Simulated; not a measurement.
# Ca2Ti2N4, PBE: a self-consistent calculation at fixed positions

Program: an electronic-structure code (development build), plane waves with its own PAW datasets. The cell is strained, with displaced atoms. It was generated, and needn't be a real material.

## Input

Lengths are in Å, energies in eV and positions fractional. Keys for the starting density, mixing and convergence are left out.

```yaml
crystal:
  lattice:
    - [3.975647, 0.039244, -0.129607]
    - [0.03602, 3.684106, -0.070983]
    - [-0.24832, -0.148172, 7.413635]
  atoms:
    - { symbol: Ca, position: [0.241604, 0.76716, 0.856488] }
    - { symbol: Ca, position: [0.774611, 0.246766, 0.144117] }
    - { symbol: Ti, position: [0.225897, 0.773208, 0.426906] }
    - { symbol: Ti, position: [0.724344, 0.235569, 0.574741] }
    - { symbol: "N", position: [0.224033, 0.255722, 0.525005] }
    - { symbol: "N", position: [0.756733, 0.747166, 0.47769] }
    - { symbol: "N", position: [0.248474, 0.753303, 0.146553] }
    - { symbol: "N", position: [0.748066, 0.244975, 0.833772] }
kpoints:
  mp_grid: { grid: [5, 5, 3], shift: [0.0, 0.0, 0.5] }
magnetization:
  spin_polarized: false
scf:
  occupations: { method: fermi_dirac }
  lower_state_search: "off"
hamiltonian:
  pseudopotentials: { kind: paw }
  xc: pbe
basis:
  ecutwfc: 420
```

## Result

- Free energy: -10179.0416 eV per cell, -1272.3802 eV per atom (its zero depends on the PAW datasets)
- Energy extrapolated to zero smearing: -10179.0357 eV per cell
- Valence electrons: 64
- k-points at the start of the run: 38
- Spin: not polarised

Electrons near each atom are the smooth valence density's integral over a sphere (radii in Å: Ca 1.40, Ti 1.40, N 1.02). The spheres may overlap, only waves up to 11 Å⁻¹ are summed, and the values aren't ionic charges.

| Atom | Electrons |
|---|---|
| Ca 1 | 8.62 |
| Ca 2 | 8.53 |
| Ti 3 | 11.86 |
| Ti 4 | 12.02 |
| N 5 | 5.05 |
| N 6 | 5.05 |
| N 7 | 4.74 |
| N 8 | 4.78 |

Long-wave Fourier components of the smooth valence density, as its integral over the cell times exp(-iG·r), in electrons:

| h k l | d, Å | Re | Im |
|---|---|---|---|
| 0 0 1 | 7.398 | -12.4 | 0.49 |
| 1 0 0 | 3.969 | 2.19 | -0.04 |
| 0 0 2 | 3.699 | 11.5 | -0.62 |
| 0 1 0 | 3.682 | 2.85 | -0.08 |
| 1 0 -1 | 3.597 | 2.86 | 1.15 |
| 1 0 1 | 3.405 | -2.59 | -2.09 |
| 0 1 -1 | 3.347 | -5.77 | 0.14 |
| 0 1 1 | 3.247 | 3.90 | 0.67 |
| 1 0 -2 | 2.799 | -12.8 | -1.81 |
| 1 1 0 | 2.723 | 23.5 | 0.53 |
| 1 -1 0 | 2.675 | -23.0 | -1.96 |
| 0 1 -2 | 2.661 | 17.1 | 0.11 |
| 1 0 2 | 2.622 | 12.9 | 0.17 |
| 1 1 -1 | 2.618 | 5.36 | -1.89 |

This state isn't known to be the ground state.
